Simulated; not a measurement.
# PdCoO2, a composed functional: a self-consistent calculation at fixed positions

Program: an electronic-structure code (development build), plane waves with its own PAW datasets. The cell matches entry 4515175 of the Crystallography Open Database, at 1.019 times its volume per atom.

## Input

Lengths are in Å, energies in eV and positions fractional. Keys for the starting density, mixing and convergence are left out.

```yaml
crystal:
  lattice:
    - [1.431351, 2.479171, 0.0]
    - [-1.431351, 2.479171, 0.0]
    - [0.0, -1.65278, 5.997085]
  atoms:
    - { symbol: Pd, position: [0.0, 0.0, 0.0], spin: 1.0 }
    - { symbol: Co, position: [0.5, 0.5, 0.5], spin: -3.0 }
    - { symbol: O, position: [0.11215, 0.11215, 0.33645], spin: 0.0 }
    - { symbol: O, position: [0.88785, 0.88785, 0.66355], spin: 0.0 }
kpoints:
  mp_grid: { grid: [7, 7, 3], shift: [0, 0, 0] }
magnetization:
  spin_polarized: true
scf:
  occupations: { method: fermi_dirac, width: 0.014 }
hamiltonian:
  pseudopotentials: { kind: paw }
  xc: { exchange: pbesol, correlation: pbesol, exx: { coeff: 0.449 } }
basis:
  ecutwfc: 420
```

## Result

- Free energy: -13178.8743 eV per cell, -3294.7186 eV per atom (its zero depends on the PAW datasets)
- Energy extrapolated to zero smearing: -13178.8742 eV per cell
- Valence electrons: 47
- k-points at the start of the run: 44
- Spin: collinear, with every site's spin moment under 0.01 μB

Electrons near each atom are the smooth valence density's integral over a sphere (radii in Å: Pd 1.40, Co 1.39, O 0.95). The spheres may overlap, only waves up to 11 Å⁻¹ are summed, and the values aren't ionic charges.

| Atom | Electrons |
|---|---|
| Pd 1 | 17.36 |
| Co 2 | 17.67 |
| O 3 | 5.80 |
| O 4 | 5.80 |

Long-wave Fourier components of the smooth valence density, as its integral over the cell times exp(-iG·r), in electrons:

| h k l | d, Å | Re | Im |
|---|---|---|---|
| 0 0 1 | 5.997 | -5.27 | 0.00 |
| 0 0 2 | 2.998 | 19.9 | 0.00 |
| 0 1 0 | 2.456 | 4.29 | 0.00 |
| 1 1 -1 | 2.456 | 4.31 | 0.00 |
| 1 0 0 | 2.456 | 4.29 | 0.00 |
| 0 1 -1 | 2.390 | 21.3 | 0.00 |
| 1 1 0 | 2.390 | 21.4 | 0.00 |
| 1 0 -1 | 2.390 | 21.3 | 0.00 |
| 0 1 1 | 2.171 | 12.1 | 0.00 |
| 1 0 1 | 2.171 | 12.1 | 0.00 |
| 1 1 -2 | 2.171 | 12.1 | 0.00 |
| 0 1 -2 | 2.042 | -7.75 | 0.00 |
| 1 0 -2 | 2.042 | -7.75 | 0.00 |
| 1 1 1 | 2.042 | -7.73 | 0.00 |

A later search on this cell and these settings reached a state 13 meV per atom lower, so the state above isn't the ground state.
